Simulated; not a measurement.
# Sb2YbMg2Li2Te, PBE: a self-consistent calculation at fixed positions

Program: an electronic-structure code (development build), plane waves with its own PAW datasets. The cell is a stack of two films. It was generated, and needn't be a real material.

## Input

Lengths are in Å, energies in eV and positions fractional. Keys for the starting density, mixing and convergence are left out.

```yaml
crystal:
  lattice:
    - [4.627929, 0.046448, -0.003706]
    - [2.273738, -4.040443, 0.030419]
    - [-0.009752, -0.098057, 12.406626]
  atoms:
    - { symbol: Sb, position: [0.400899, 0.489466, 0.231075] }
    - { symbol: Sb, position: [0.703713, 0.882539, 0.549738] }
    - { symbol: Yb, position: [0.098129, 0.172391, 0.081309] }
    - { symbol: Mg, position: [0.448084, 0.486598, 0.468696] }
    - { symbol: Mg, position: [0.755697, 0.828365, 0.309174] }
    - { symbol: Li, position: [0.883046, 0.364378, 0.876086] }
    - { symbol: Li, position: [0.202577, 0.661949, 0.737491] }
    - { symbol: Te, position: [0.55546, 0.017031, 0.81053] }
kpoints:
  mp_grid: { grid: [5, 5, 2], shift: [0.5, 0.5, 0.0] }
magnetization:
  spin_polarized: false
scf:
  occupations: { method: cold, width: 0.0282 }
  lower_state_search: "off"
hamiltonian:
  pseudopotentials: { kind: paw }
  xc: pbe
basis:
  ecutwfc: 420
```

## Result

- Free energy: -38004.4413 eV per cell, -4750.5552 eV per atom (its zero depends on the PAW datasets)
- Energy extrapolated to zero smearing: -38004.4410 eV per cell
- Valence electrons: 96
- k-points at the start of the run: 26
- Spin: not polarised

Electrons near each atom are the smooth valence density's integral over a sphere (radii in Å: Sb 1.40, Yb 1.40, Mg 1.40, Li 1.40, Te 1.40). The spheres may overlap, only waves up to 11 Å⁻¹ are summed, and the values aren't ionic charges.

| Atom | Electrons |
|---|---|
| Sb 1 | 13.26 |
| Sb 2 | 13.18 |
| Yb 3 | 21.99 |
| Mg 4 | 8.93 |
| Mg 5 | 8.89 |
| Li 6 | 2.65 |
| Li 7 | 2.53 |
| Te 8 | 14.14 |

Long-wave Fourier components of the smooth valence density, as its integral over the cell times exp(-iG·r), in electrons:

| h k l | d, Å | Re | Im |
|---|---|---|---|
| 0 0 1 | 12.405 | 2.66 | -13.0 |
| 0 0 2 | 6.203 | -1.66 | -7.86 |
| 0 0 3 | 4.135 | -21.3 | -5.97 |
| 0 1 0 | 4.063 | 11.1 | -4.83 |
| 1 0 0 | 4.056 | -12.7 | 1.92 |
| 1 1 0 | 3.987 | -11.9 | 5.60 |
| 0 1 1 | 3.879 | 4.21 | -9.52 |
| 1 0 -1 | 3.865 | 29.7 | -11.0 |
| 1 0 1 | 3.845 | 8.81 | -24.4 |
| 0 1 -1 | 3.843 | 12.6 | -40.1 |
| 1 1 1 | 3.803 | -5.22 | -37.4 |
| 1 1 -1 | 3.788 | 3.52 | -11.6 |
| 0 1 2 | 3.424 | -7.46 | -11.7 |
| 1 0 -2 | 3.409 | 25.5 | 16.2 |

This state isn't known to be the ground state.
